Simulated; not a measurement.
# Al4Li4O8, PBEsol: a self-consistent calculation at fixed positions

Program: an electronic-structure code (development build), plane waves with its own PAW datasets. The cell is a known structure type with other elements put in, at an estimated volume, with no exact symmetry. It was generated, and needn't be a real material.

## Input

Lengths are in Å, energies in eV and positions fractional. Keys for the starting density, mixing and convergence are left out.

```yaml
crystal:
  lattice:
    - [5.20379055, 0.00360211, -0.00681021]
    - [0.00360211, 5.1791318, 0.00474815]
    - [-0.00829225, 0.00578118, 6.28599673]
  atoms:
    - { symbol: Al, position: [0.169234, 0.184584, 0.027368] }
    - { symbol: Al, position: [0.330333, 0.675892, 0.239012] }
    - { symbol: Al, position: [0.835088, 0.82706, 0.501044] }
    - { symbol: Al, position: [0.682093, 0.314731, 0.760743] }
    - { symbol: Li, position: [0.840264, 0.803487, 0.005848] }
    - { symbol: Li, position: [0.702164, 0.328789, 0.244302] }
    - { symbol: Li, position: [0.191365, 0.189369, 0.515673] }
    - { symbol: Li, position: [0.309014, 0.692848, 0.737814] }
    - { symbol: O, position: [0.21349, 0.831984, 0.025774] }
    - { symbol: O, position: [0.672938, 0.709944, 0.278925] }
    - { symbol: O, position: [0.794247, 0.166404, 0.526673] }
    - { symbol: O, position: [0.324186, 0.299657, 0.785549] }
    - { symbol: O, position: [0.714638, 0.654324, 0.719604] }
    - { symbol: O, position: [0.161899, 0.792485, 0.489198] }
    - { symbol: O, position: [0.281309, 0.365262, 0.228513] }
    - { symbol: O, position: [0.846395, 0.202161, 0.971234] }
kpoints:
  mp_grid: { grid: [4, 4, 3], shift: [0.0, 0.5, 0.0] }
magnetization:
  spin_polarized: false
scf:
  occupations: { method: fermi_dirac }
  lower_state_search: "off"
hamiltonian:
  pseudopotentials: { kind: paw }
  xc: pbesol
basis:
  ecutwfc: 420
```

## Result

- Free energy: -7419.3361 eV per cell, -463.7085 eV per atom (its zero depends on the PAW datasets)
- Energy extrapolated to zero smearing: -7419.3361 eV per cell
- Valence electrons: 72
- k-points at the start of the run: 24
- Spin: not polarised

Electrons near each atom are the smooth valence density's integral over a sphere (radii in Å: Al 1.40, Li 1.40, O 0.95). The spheres may overlap, only waves up to 11 Å⁻¹ are summed, and the values aren't ionic charges.

| Atom | Electrons |
|---|---|
| Al 1 | 4.53 |
| Al 2 | 4.80 |
| Al 3 | 4.69 |
| Al 4 | 4.40 |
| Li 5 | 3.46 |
| Li 6 | 3.35 |
| Li 7 | 3.40 |
| Li 8 | 3.64 |
| O 9 | 5.85 |
| O 10 | 5.83 |
| O 11 | 5.82 |
| O 12 | 5.77 |
| O 13 | 5.82 |
| O 14 | 5.82 |
| O 15 | 5.92 |
| O 16 | 5.89 |

Long-wave Fourier components of the smooth valence density, as the integral over the cell of the density times exp(-iG·r), in electrons:

| h k l | d, Å | Re | Im |
|---|---|---|---|
| 0 0 1 | 6.286 | -0.08 | 0.51 |
| 1 0 0 | 5.204 | 2.23 | -0.43 |
| 0 1 0 | 5.179 | -1.59 | 0.74 |
| 1 0 -1 | 4.014 | 1.65 | -2.92 |
| 1 0 1 | 4.003 | -1.14 | -2.37 |
| 0 1 1 | 4.001 | 2.45 | -1.67 |
| 0 1 -1 | 3.994 | -2.68 | -3.19 |
| 1 1 0 | 3.673 | 7.67 | 0.03 |
| 1 -1 0 | 3.668 | 6.99 | 1.10 |
| 1 -1 -1 | 3.173 | -2.03 | 0.55 |
| 1 1 -1 | 3.172 | -0.37 | -1.16 |
| 1 1 1 | 3.171 | 0.64 | -0.42 |
| 1 -1 1 | 3.164 | 2.10 | 0.36 |
| 0 0 2 | 3.143 | 0.42 | -1.21 |

This state isn't known to be the ground state.
